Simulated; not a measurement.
# Ir4Sn4, r2SCAN: a self-consistent calculation at fixed positions

Program: an electronic-structure code (development build), plane waves with its own PAW datasets. The cell is a known structure type with other elements put in, then strained and with its atoms displaced. It was generated, and needn't be a real material.

## Input

Lengths are in Å, energies in eV and positions fractional. Keys for the starting density, mixing and convergence are left out.

```yaml
crystal:
  lattice:
    - [6.868491, -0.002845, -0.008987]
    - [-0.002541, 6.132189, -0.005466]
    - [-0.004993, -0.0034, 3.836635]
  atoms:
    - { symbol: Ir, position: [0.185739, 0.988619, 0.183392] }
    - { symbol: Ir, position: [0.829889, 0.971227, 0.744404] }
    - { symbol: Ir, position: [0.665758, 0.497733, 0.716096] }
    - { symbol: Ir, position: [0.305132, 0.525116, 0.253994] }
    - { symbol: Sn, position: [0.598366, 0.162701, 0.291729] }
    - { symbol: Sn, position: [0.405523, 0.821562, 0.771971] }
    - { symbol: Sn, position: [0.075756, 0.334835, 0.729332] }
    - { symbol: Sn, position: [0.872663, 0.702558, 0.304872] }
kpoints:
  mp_grid: { grid: [3, 3, 5], shift: [0.5, 0.5, 0.5] }
magnetization:
  spin_polarized: false
scf:
  occupations: { method: fermi_dirac }
  lower_state_search: "off"
hamiltonian:
  pseudopotentials: { kind: paw }
  xc: r2scan
basis:
  ecutwfc: 500
```

## Result

- Free energy: -71948.1705 eV per cell, -8993.5213 eV per atom (its zero depends on the PAW datasets)
- Energy extrapolated to zero smearing: -71948.0902 eV per cell
- Valence electrons: 124
- k-points at the start of the run: 23
- Spin: not polarised

Electrons near each atom are the smooth valence density's integral over a sphere (radii in Å: Ir 1.40, Sn 1.40). The spheres may overlap, only waves up to 11 Å⁻¹ are summed, and the values aren't ionic charges.

| Atom | Electrons |
|---|---|
| Ir 1 | 15.94 |
| Ir 2 | 16.12 |
| Ir 3 | 15.99 |
| Ir 4 | 15.87 |
| Sn 5 | 12.29 |
| Sn 6 | 12.51 |
| Sn 7 | 12.25 |
| Sn 8 | 12.59 |

Long-wave Fourier components of the smooth valence density, as the integral over the cell of the density times exp(-iG·r), in electrons:

| h k l | d, Å | Re | Im |
|---|---|---|---|
| 1 0 0 | 6.869 | -0.26 | 1.59 |
| 0 1 0 | 6.132 | 1.74 | 7.59 |
| 1 -1 0 | 4.576 | 7.39 | 1.67 |
| 1 1 0 | 4.572 | 7.45 | 0.34 |
| 0 0 1 | 3.837 | -4.13 | 1.57 |
| 2 0 0 | 3.434 | -16.8 | 0.28 |
| 1 0 -1 | 3.353 | 19.3 | -11.3 |
| 1 0 1 | 3.346 | -18.1 | -8.61 |
| 0 1 -1 | 3.255 | 6.46 | 3.07 |
| 0 1 1 | 3.250 | 8.28 | -0.31 |
| 0 2 0 | 3.066 | 19.8 | 3.93 |
| 2 -1 0 | 2.997 | 29.6 | 10.3 |
| 2 1 0 | 2.995 | -28.2 | -2.61 |
| 1 1 -1 | 2.943 | -18.9 | -6.00 |

This state isn't known to be the ground state.
